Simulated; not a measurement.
# HoP, PBE: a self-consistent calculation at fixed positions

Program: an electronic-structure code (development build), plane waves with its own PAW datasets. The cell matches entry 1537718 of the Crystallography Open Database, at 1.019 times its volume per atom.

## Input

Lengths are in Å, energies in eV and positions fractional. Keys for the starting density, mixing and convergence are left out.

```yaml
crystal:
  lattice:
    - [0.0, 2.827275, 2.827275]
    - [2.827275, 0.0, 2.827275]
    - [2.827275, 2.827275, 0.0]
  atoms:
    - { symbol: Ho, position: [0.0, 0.0, 0.0] }
    - { symbol: P, position: [0.5, 0.5, 0.5] }
kpoints:
  mp_grid: { grid: [6, 6, 6], shift: [0.0, 0.0, 0.0] }
magnetization:
  spin_polarized: false
scf:
  occupations: { method: fermi_dirac }
  lower_state_search: "off"
hamiltonian:
  pseudopotentials: { kind: paw }
  xc: pbe
basis:
  ecutwfc: 420
```

## Result

- Free energy: -12075.3951 eV per cell, -6037.6975 eV per atom (its zero depends on the PAW datasets)
- Energy extrapolated to zero smearing: -12075.0660 eV per cell
- Valence electrons: 26
- k-points at the start of the run: 16
- Spin: not polarised

Electrons near each atom are the smooth valence density's integral over a sphere (radii in Å: Ho 1.40, P 1.39). The spheres may overlap, only waves up to 11 Å⁻¹ are summed, and the values aren't ionic charges.

| Atom | Electrons |
|---|---|
| Ho 1 | 18.93 |
| P 2 | 4.57 |

Long-wave Fourier components of the smooth valence density, as its integral over the cell times exp(-iG·r), in electrons:

| h k l | d, Å | Re | Im |
|---|---|---|---|
| 0 1 0 | 3.265 | 12.1 | 0.00 |
| 1 0 0 | 3.265 | 12.1 | 0.00 |
| 1 1 1 | 3.265 | 12.1 | 0.00 |
| 0 0 1 | 3.265 | 12.1 | 0.00 |
| 0 1 1 | 2.827 | 14.6 | 0.00 |
| 1 0 1 | 2.827 | 14.6 | 0.00 |
| 1 1 0 | 2.827 | 14.6 | 0.00 |
| 1 1 2 | 1.999 | 9.66 | 0.00 |
| 1 -1 0 | 1.999 | 9.66 | 0.00 |
| 0 1 -1 | 1.999 | 9.66 | 0.00 |
| 1 0 -1 | 1.999 | 9.66 | 0.00 |
| 1 2 1 | 1.999 | 9.66 | 0.00 |
| 2 1 1 | 1.999 | 9.66 | 0.00 |
| 0 2 1 | 1.705 | 7.61 | 0.00 |

This state isn't known to be the ground state.
